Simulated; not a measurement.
# Ta4O6, r2SCAN: a self-consistent calculation at fixed positions

Program: an electronic-structure code (development build), plane waves with its own PAW datasets. The system is an isolated atom, molecule or cluster in a periodic box.

## Input

Lengths are in Å, energies in eV and positions fractional. Keys for the starting density, mixing and convergence are left out.

```yaml
crystal:
  lattice:
    - [14.757527, 0.0, 0.0]
    - [0.0, 12.273353, 0.0]
    - [0.0, 0.0, 12.256765]
  atoms:
    - { symbol: Ta, position: [0.496869019, 0.521534159, 0.497095589] }
    - { symbol: O, position: [0.387594519, 0.593186066, 0.426471205] }
    - { symbol: O, position: [0.544303315, 0.444477604, 0.362707124] }
    - { symbol: O, position: [0.588823642, 0.637783097, 0.451019643] }
    - { symbol: O, position: [0.610847964, 0.454932318, 0.572657576] }
    - { symbol: O, position: [0.454193721, 0.603727304, 0.637292876] }
    - { symbol: O, position: [0.407811114, 0.40487637, 0.54785423] }
    - { symbol: Ta, position: [0.698756031, 0.581578118, 0.537672894] }
    - { symbol: Ta, position: [0.649519459, 0.362216903, 0.440226593] }
    - { symbol: Ta, position: [0.301243969, 0.468063839, 0.459039245] }
kpoints:
  mp_grid: { grid: [1, 1, 1], shift: [0.0, 0.0, 0.0] }
magnetization:
  spin_polarized: false
scf:
  occupations: { method: fermi_dirac }
  lower_state_search: "off"
hamiltonian:
  pseudopotentials: { kind: paw }
  xc: r2scan
basis:
  ecutwfc: 500
```

## Result

- Free energy: -43174.3642 eV per cell, -4317.4364 eV per atom (its zero depends on the PAW datasets)
- Energy extrapolated to zero smearing: -43174.1702 eV per cell
- Valence electrons: 88
- k-points at the start of the run: 1
- Spin: not polarised

Electrons near each atom are the smooth valence density's integral over a sphere (radii in Å: Ta 1.40, O 0.95). The spheres may overlap, only waves up to 11 Å⁻¹ are summed, and the values aren't ionic charges.

| Atom | Electrons |
|---|---|
| Ta 1 | 11.50 |
| O 2 | 5.62 |
| O 3 | 5.63 |
| O 4 | 5.62 |
| O 5 | 5.74 |
| O 6 | 5.45 |
| O 7 | 5.61 |
| Ta 8 | 10.95 |
| Ta 9 | 10.96 |
| Ta 10 | 10.86 |

Long-wave Fourier components of the smooth valence density, as its integral over the cell times exp(-iG·r), in electrons:

| h k l | d, Å | Re | Im |
|---|---|---|---|
| 1 0 0 | 14.758 | -58.8 | 9.42 |
| 0 1 0 | 12.273 | -72.6 | 0.58 |
| 0 0 1 | 12.257 | -76.9 | -4.90 |
| 1 1 0 | 9.436 | 48.7 | -6.18 |
| 1 -1 0 | 9.436 | 48.3 | -3.47 |
| 1 0 1 | 9.429 | 49.9 | -5.75 |
| 1 0 -1 | 9.429 | 51.2 | -11.2 |
| 0 1 1 | 8.673 | 58.6 | 3.20 |
| 0 1 -1 | 8.673 | 68.5 | -3.87 |
| 1 1 1 | 7.477 | -36.3 | 0.20 |
| 1 1 -1 | 7.477 | -45.8 | 10.1 |
| 1 -1 1 | 7.477 | -43.5 | 4.26 |
| 1 -1 -1 | 7.477 | -41.4 | 2.39 |
| 2 0 0 | 7.379 | 7.07 | -9.69 |

This state isn't known to be the ground state.
